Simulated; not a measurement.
# Ru4Sb4S4, r2SCAN: a self-consistent calculation at fixed positions

Program: an electronic-structure code (development build), plane waves with its own PAW datasets. The cell is a known structure type with other elements put in, at an estimated volume. It was generated, and needn't be a real material.

## Input

Lengths are in Å, energies in eV and positions fractional. Keys for the starting density, mixing and convergence are left out.

```yaml
crystal:
  lattice:
    - [6.039734, 0.0, 0.0]
    - [0.0, 6.039734, 0.0]
    - [0.0, 0.0, 6.039734]
  atoms:
    - { symbol: Ru, position: [0.9933, 0.2612, 0.0022] }
    - { symbol: Ru, position: [0.0067, 0.7388, 0.5022] }
    - { symbol: Ru, position: [0.5067, 0.2612, 0.5022] }
    - { symbol: Ru, position: [0.4933, 0.7388, 0.0022] }
    - { symbol: Sb, position: [0.3776, 0.6276, 0.3776] }
    - { symbol: Sb, position: [0.6224, 0.3724, 0.8776] }
    - { symbol: Sb, position: [0.1224, 0.6276, 0.8776] }
    - { symbol: Sb, position: [0.8776, 0.3724, 0.3776] }
    - { symbol: S, position: [0.6224, 0.8724, 0.6224] }
    - { symbol: S, position: [0.3776, 0.1276, 0.1224] }
    - { symbol: S, position: [0.8776, 0.8724, 0.1224] }
    - { symbol: S, position: [0.1224, 0.1276, 0.6224] }
kpoints:
  mp_grid: { grid: [3, 3, 3], shift: [0.5, 0.5, 0.5] }
magnetization:
  spin_polarized: false
scf:
  occupations: { method: fermi_dirac }
  lower_state_search: "off"
hamiltonian:
  pseudopotentials: { kind: paw }
  xc: r2scan
basis:
  ecutwfc: 500
```

## Result

- Free energy: -53183.6856 eV per cell, -4431.9738 eV per atom (its zero depends on the PAW datasets)
- Energy extrapolated to zero smearing: -53183.4611 eV per cell
- Valence electrons: 148
- k-points at the start of the run: 8
- Spin: not polarised

Electrons near each atom are the smooth valence density's integral over a sphere (radii in Å: Ru 1.40, Sb 1.40, S 1.32). The spheres may overlap, only waves up to 11 Å⁻¹ are summed, and the values aren't ionic charges.

| Atom | Electrons |
|---|---|
| Ru 1 | 15.47 |
| Ru 2 | 15.47 |
| Ru 3 | 15.47 |
| Ru 4 | 15.47 |
| Sb 5 | 13.45 |
| Sb 6 | 13.45 |
| Sb 7 | 13.45 |
| Sb 8 | 13.45 |
| S 9 | 5.34 |
| S 10 | 5.34 |
| S 11 | 5.34 |
| S 12 | 5.34 |

Long-wave Fourier components of the smooth valence density, as the integral over the cell of the density times exp(-iG·r), in electrons:

| h k l | d, Å | Re | Im |
|---|---|---|---|
| 0 1 0 | 6.040 | -26.1 | 0.00 |
| 1 1 0 | 4.271 | 16.6 | 0.00 |
| 1 -1 0 | 4.271 | -16.6 | 0.00 |
| 1 1 1 | 3.487 | -10.2 | -24.2 |
| 1 1 -1 | 3.487 | 10.2 | -24.2 |
| 1 -1 1 | 3.487 | 10.2 | 24.2 |
| 1 -1 -1 | 3.487 | -10.2 | 24.2 |
| 0 0 2 | 3.020 | 40.6 | 23.9 |
| 0 2 0 | 3.020 | -40.1 | 0.00 |
| 2 0 0 | 3.020 | 40.4 | 0.00 |
| 0 1 2 | 2.701 | -3.31 | -28.2 |
| 0 1 -2 | 2.701 | -3.31 | 28.2 |
| 1 2 0 | 2.701 | -28.6 | 0.00 |
| 1 -2 0 | 2.701 | 28.6 | 0.00 |

This state isn't known to be the ground state.
